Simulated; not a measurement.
# Re2O6Tl2, r2SCAN: a self-consistent calculation at fixed positions

Program: an electronic-structure code (development build), plane waves with its own PAW datasets. The cell is a known structure type with other elements put in, at an estimated volume. It was generated, and needn't be a real material.

## Input

Lengths are in Å, energies in eV and positions fractional. Keys for the starting density, mixing and convergence are left out.

```yaml
crystal:
  lattice:
    - [4.00814278, 0.0, 0.0]
    - [0.0, 4.00814278, 0.0]
    - [0.0, 0.0, 8.01628556]
  atoms:
    - { symbol: Re, position: [0.0, 0.0, 0.0], spin: 2.0 }
    - { symbol: Re, position: [0.0, 0.0, 0.5], spin: 2.0 }
    - { symbol: O, position: [0.5, 0.0, 0.0] }
    - { symbol: O, position: [0.5, 0.0, 0.5] }
    - { symbol: O, position: [0.0, 0.5, 0.0] }
    - { symbol: O, position: [0.0, 0.5, 0.5] }
    - { symbol: O, position: [0.0, 0.0, 0.25] }
    - { symbol: O, position: [0.0, 0.0, 0.75] }
    - { symbol: Tl, position: [0.5, 0.5, 0.25] }
    - { symbol: Tl, position: [0.5, 0.5, 0.75] }
kpoints:
  mp_grid: { grid: [5, 5, 3], shift: [0.5, 0.5, 0.5] }
magnetization:
  spin_polarized: true
scf:
  occupations: { method: fermi_dirac, width: 0.024 }
hamiltonian:
  pseudopotentials: { kind: paw }
  xc: r2scan
basis:
  ecutwfc: 500
```

## Result

- Free energy: -48087.6703 eV per cell, -4808.7670 eV per atom (its zero depends on the PAW datasets)
- Energy extrapolated to zero smearing: -48087.6689 eV per cell
- Valence electrons: 92
- k-points at the start of the run: 12
- Spin: collinear
- Total spin moment of the cell: about 1.2 μB

Electrons near each atom are the smooth valence density's integral over a sphere (radii in Å: Re 1.40, O 0.95, Tl 1.40). The spheres may overlap, only waves up to 11 Å⁻¹ are summed, and the values aren't ionic charges. The spin moments are the program's own, from other spheres that don't overlap.

| Atom | Electrons | Spin moment, μB |
|---|---|---|
| Re 1 | 13.97 | 0.30 |
| Re 2 | 13.97 | 0.30 |
| O 3 | 5.72 | 0.07 |
| O 4 | 5.72 | 0.07 |
| O 5 | 5.72 | 0.07 |
| O 6 | 5.72 | 0.07 |
| O 7 | 5.72 | -0.03 |
| O 8 | 5.72 | -0.03 |
| Tl 9 | 11.25 | -0.01 |
| Tl 10 | 11.25 | -0.01 |

Long-wave Fourier components of the smooth valence density, as its integral over the cell times exp(-iG·r), in electrons:

| h k l | d, Å | Re | Im |
|---|---|---|---|
| 0 0 2 | 4.008 | 12.8 | 0.00 |
| 0 1 0 | 4.008 | 12.8 | 0.00 |
| 1 0 0 | 4.008 | 12.8 | 0.00 |
| 0 1 2 | 2.834 | 19.5 | 0.00 |
| 0 1 -2 | 2.834 | 19.5 | 0.00 |
| 1 0 2 | 2.834 | 19.5 | 0.00 |
| 1 0 -2 | 2.834 | 19.5 | 0.00 |
| 1 1 0 | 2.834 | 19.5 | 0.00 |
| 1 -1 0 | 2.834 | 19.5 | 0.00 |
| 1 1 2 | 2.314 | -19.9 | 0.00 |
| 1 1 -2 | 2.314 | -19.9 | 0.00 |
| 1 -1 2 | 2.314 | -19.9 | 0.00 |
| 1 -1 -2 | 2.314 | -19.9 | 0.00 |
| 0 0 4 | 2.004 | 35.0 | 0.00 |

This state isn't known to be the ground state.
